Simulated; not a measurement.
# F8W2Se2, PBE: a self-consistent calculation at fixed positions

Program: an electronic-structure code (development build), plane waves with its own PAW datasets. The cell is a crystal's, with a point defect. It was generated, and needn't be a real material.

## Input

Lengths are in Å, energies in eV and positions fractional. Keys for the starting density, mixing and convergence are left out.

```yaml
crystal:
  lattice:
    - [5.082363, -0.001175, -0.033749]
    - [-0.001431, 6.471027, -0.116452]
    - [-0.035785, -0.101386, 5.570475]
  atoms:
    - { symbol: F, position: [0.195048, 0.369465, 0.391229] }
    - { symbol: F, position: [0.703829, 0.347891, 0.121984] }
    - { symbol: W, position: [0.758042, 0.604056, 0.568881] }
    - { symbol: F, position: [0.266923, 0.640324, 0.874505] }
    - { symbol: W, position: [0.014218, 0.183877, 0.24421] }
    - { symbol: F, position: [0.983575, 0.815687, 0.742036] }
    - { symbol: F, position: [0.224778, 0.12238, 0.930444] }
    - { symbol: F, position: [0.783904, 0.093445, 0.54637] }
    - { symbol: F, position: [0.771764, 0.888789, 0.045726] }
    - { symbol: F, position: [0.236027, 0.914715, 0.417678] }
    - { symbol: Se, position: [0.51322, 0.63577, 0.249418] }
    - { symbol: Se, position: [0.500251, 0.360161, 0.757702] }
kpoints:
  mp_grid: { grid: [4, 3, 3], shift: [0.5, 0.5, 0.5] }
magnetization:
  spin_polarized: false
scf:
  occupations: { method: fermi_dirac }
  lower_state_search: "off"
hamiltonian:
  pseudopotentials: { kind: paw }
  xc: pbe
basis:
  ecutwfc: 420
```

## Result

- Free energy: -38161.9717 eV per cell, -3180.1643 eV per atom (its zero depends on the PAW datasets)
- Energy extrapolated to zero smearing: -38161.8281 eV per cell
- Valence electrons: 116
- k-points at the start of the run: 18
- Spin: not polarised

Electrons near each atom are the smooth valence density's integral over a sphere (radii in Å: F 0.96, W 1.40, Se 1.40). The spheres may overlap, only waves up to 11 Å⁻¹ are summed, and the values aren't ionic charges.

| Atom | Electrons |
|---|---|
| F 1 | 6.87 |
| F 2 | 6.70 |
| W 3 | 12.56 |
| F 4 | 6.59 |
| W 5 | 12.74 |
| F 6 | 6.64 |
| F 7 | 6.63 |
| F 8 | 6.60 |
| F 9 | 6.59 |
| F 10 | 6.58 |
| Se 11 | 15.19 |
| Se 12 | 14.97 |

Long-wave Fourier components of the smooth valence density, as its integral over the cell times exp(-iG·r), in electrons:

| h k l | d, Å | Re | Im |
|---|---|---|---|
| 0 1 0 | 6.468 | -11.9 | -3.11 |
| 0 0 1 | 5.567 | -4.86 | -4.08 |
| 1 0 0 | 5.082 | -6.51 | 5.32 |
| 0 1 -1 | 4.297 | 5.05 | 0.04 |
| 0 1 1 | 4.146 | 2.19 | -5.18 |
| 1 -1 0 | 3.998 | 29.0 | -0.46 |
| 1 1 0 | 3.994 | 21.0 | -7.38 |
| 1 0 -1 | 3.778 | -4.22 | -1.32 |
| 1 0 1 | 3.729 | -3.78 | -6.92 |
| 1 1 -1 | 3.297 | 33.6 | 5.75 |
| 1 -1 1 | 3.266 | 27.7 | 1.17 |
| 0 2 0 | 3.234 | -7.63 | -4.24 |
| 1 -1 -1 | 3.229 | -25.5 | 2.52 |
| 1 1 1 | 3.196 | -26.6 | 5.08 |

This state isn't known to be the ground state.
